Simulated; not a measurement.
# Y2Ge2Be2, r2SCAN: a self-consistent calculation at fixed positions

Program: an electronic-structure code (development build), plane waves with its own PAW datasets. The cell is a known structure type with other elements put in, then strained and with its atoms displaced. It was generated, and needn't be a real material.

## Input

Lengths are in Å, energies in eV and positions fractional. Keys for the starting density, mixing and convergence are left out.

```yaml
crystal:
  lattice:
    - [3.82649, 0.016204, 0.003591]
    - [1.892362, -4.821673, -0.063663]
    - [-0.005111, -0.072288, -5.405126]
  atoms:
    - { symbol: "Y", position: [0.299888, 0.39982, 0.756915] }
    - { symbol: "Y", position: [0.705471, 0.592537, 0.263617] }
    - { symbol: Ge, position: [0.576106, 0.805709, 0.743738] }
    - { symbol: Ge, position: [0.382312, 0.216984, 0.260521] }
    - { symbol: Be, position: [0.992958, 0.992957, 0.015601] }
    - { symbol: Be, position: [0.006447, 0.002109, 0.482456] }
kpoints:
  mp_grid: { grid: [5, 4, 4], shift: [0.0, 0.0, 0.5] }
magnetization:
  spin_polarized: false
scf:
  occupations: { method: fermi_dirac, width: 0.1391 }
  lower_state_search: "off"
hamiltonian:
  pseudopotentials: { kind: paw }
  xc: r2scan
basis:
  ecutwfc: 500
```

## Result

- Free energy: -16513.6992 eV per cell, -2752.2832 eV per atom (its zero depends on the PAW datasets)
- Energy extrapolated to zero smearing: -16513.6047 eV per cell
- Valence electrons: 54
- k-points at the start of the run: 40
- Spin: not polarised

Electrons near each atom are the smooth valence density's integral over a sphere (radii in Å: Y 1.40, Ge 1.40, Be 1.31). The spheres may overlap, only waves up to 11 Å⁻¹ are summed, and the values aren't ionic charges.

| Atom | Electrons |
|---|---|
| Y 1 | 9.07 |
| Y 2 | 9.14 |
| Ge 3 | 13.26 |
| Ge 4 | 13.34 |
| Be 5 | 1.72 |
| Be 6 | 1.84 |

Long-wave Fourier components of the smooth valence density, as its integral over the cell times exp(-iG·r), in electrons:

| h k l | d, Å | Re | Im |
|---|---|---|---|
| 0 0 1 | 5.404 | -1.66 | -0.27 |
| 0 1 0 | 4.828 | -4.08 | -0.73 |
| 0 1 1 | 3.650 | -13.3 | 1.35 |
| 1 0 0 | 3.568 | -19.3 | -2.24 |
| 0 1 -1 | 3.553 | 13.1 | -1.57 |
| 1 1 0 | 3.547 | -18.6 | -0.99 |
| 1 0 -1 | 2.993 | 1.90 | 1.44 |
| 1 1 1 | 2.977 | 3.19 | 1.12 |
| 1 0 1 | 2.962 | -0.26 | -2.11 |
| 1 1 -1 | 2.954 | -1.54 | 0.10 |
| 0 0 2 | 2.702 | -26.5 | 1.68 |
| 1 -1 0 | 2.474 | 12.4 | 0.87 |
| 1 2 0 | 2.453 | 13.6 | 0.17 |
| 0 2 0 | 2.414 | -11.0 | 2.18 |

This state isn't known to be the ground state.
